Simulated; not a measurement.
# C8Ca4, a composed functional: a self-consistent calculation at fixed positions

Program: an electronic-structure code (development build), plane waves with its own PAW datasets. The cell matches entry 1540818 of the Crystallography Open Database, at 1.000 times its volume per atom.

## Input

Lengths are in Å, energies in eV and positions fractional. Keys for the starting density, mixing and convergence are left out.

```yaml
crystal:
  lattice:
    - [4.22033, 5.91999, 0.0]
    - [4.19967, -5.91999, 0.0]
    - [0.17186, 0.23337, -3.92933]
  atoms:
    - { symbol: C, position: [0.313, 0.061, 0.808] }
    - { symbol: C, position: [0.687, 0.939, 0.192] }
    - { symbol: Ca, position: [0.516, 0.234, 0.283] }
    - { symbol: Ca, position: [0.484, 0.766, 0.717] }
    - { symbol: Ca, position: [0.984, 0.766, 0.217] }
    - { symbol: Ca, position: [0.016, 0.234, 0.783] }
    - { symbol: C, position: [0.19, 0.942, 0.683] }
    - { symbol: C, position: [0.81, 0.058, 0.317] }
    - { symbol: C, position: [0.75, 0.43, 0.683] }
    - { symbol: C, position: [0.25, 0.57, 0.317] }
    - { symbol: C, position: [0.75, 0.57, 0.808] }
    - { symbol: C, position: [0.25, 0.43, 0.192] }
kpoints:
  mp_grid: { grid: [3, 3, 5], shift: [0.5, 0.5, 0.5] }
magnetization:
  spin_polarized: false
scf:
  occupations: { method: fermi_dirac, width: 0.1345 }
  lower_state_search: "off"
hamiltonian:
  pseudopotentials: { kind: paw }
  xc: { exchange: b88, correlation: lda }
basis:
  ecutwfc: 420
```

## Result

- Free energy: -9425.3406 eV per cell, -785.4450 eV per atom (its zero depends on the PAW datasets)
- Energy extrapolated to zero smearing: -9425.3406 eV per cell
- Valence electrons: 72
- k-points at the start of the run: 23
- Spin: not polarised

Electrons near each atom are the smooth valence density's integral over a sphere (radii in Å: C 1.06, Ca 1.40). The spheres may overlap, only waves up to 11 Å⁻¹ are summed, and the values aren't ionic charges.

| Atom | Electrons |
|---|---|
| C 1 | 4.58 |
| C 2 | 4.58 |
| Ca 3 | 8.43 |
| Ca 4 | 8.43 |
| Ca 5 | 8.42 |
| Ca 6 | 8.42 |
| C 7 | 4.58 |
| C 8 | 4.58 |
| C 9 | 4.64 |
| C 10 | 4.64 |
| C 11 | 4.63 |
| C 12 | 4.63 |

Long-wave Fourier components of the smooth valence density, as its integral over the cell times exp(-iG·r), in electrons:

| h k l | d, Å | Re | Im |
|---|---|---|---|
| 0 1 0 | 6.856 | 3.79 | 0.00 |
| 1 0 0 | 6.851 | -0.14 | 0.00 |
| 1 1 0 | 4.206 | -0.18 | 0.00 |
| 0 0 1 | 3.929 | -0.66 | 0.00 |
| 1 -2 0 | 3.569 | 0.11 | 0.00 |
| 2 -1 0 | 3.567 | 7.49 | 0.00 |
| 1 0 1 | 3.516 | 4.87 | 0.00 |
| 0 2 0 | 3.428 | -9.69 | 0.00 |
| 2 0 0 | 3.425 | 5.30 | 0.00 |
| 0 1 1 | 3.411 | 0.05 | 0.00 |
| 0 1 -1 | 3.408 | -0.10 | 0.00 |
| 1 -1 1 | 3.365 | -1.13 | 0.00 |
| 1 0 -1 | 3.310 | 1.62 | 0.00 |
| 1 -1 -1 | 3.186 | 7.08 | 0.00 |

This state isn't known to be the ground state.
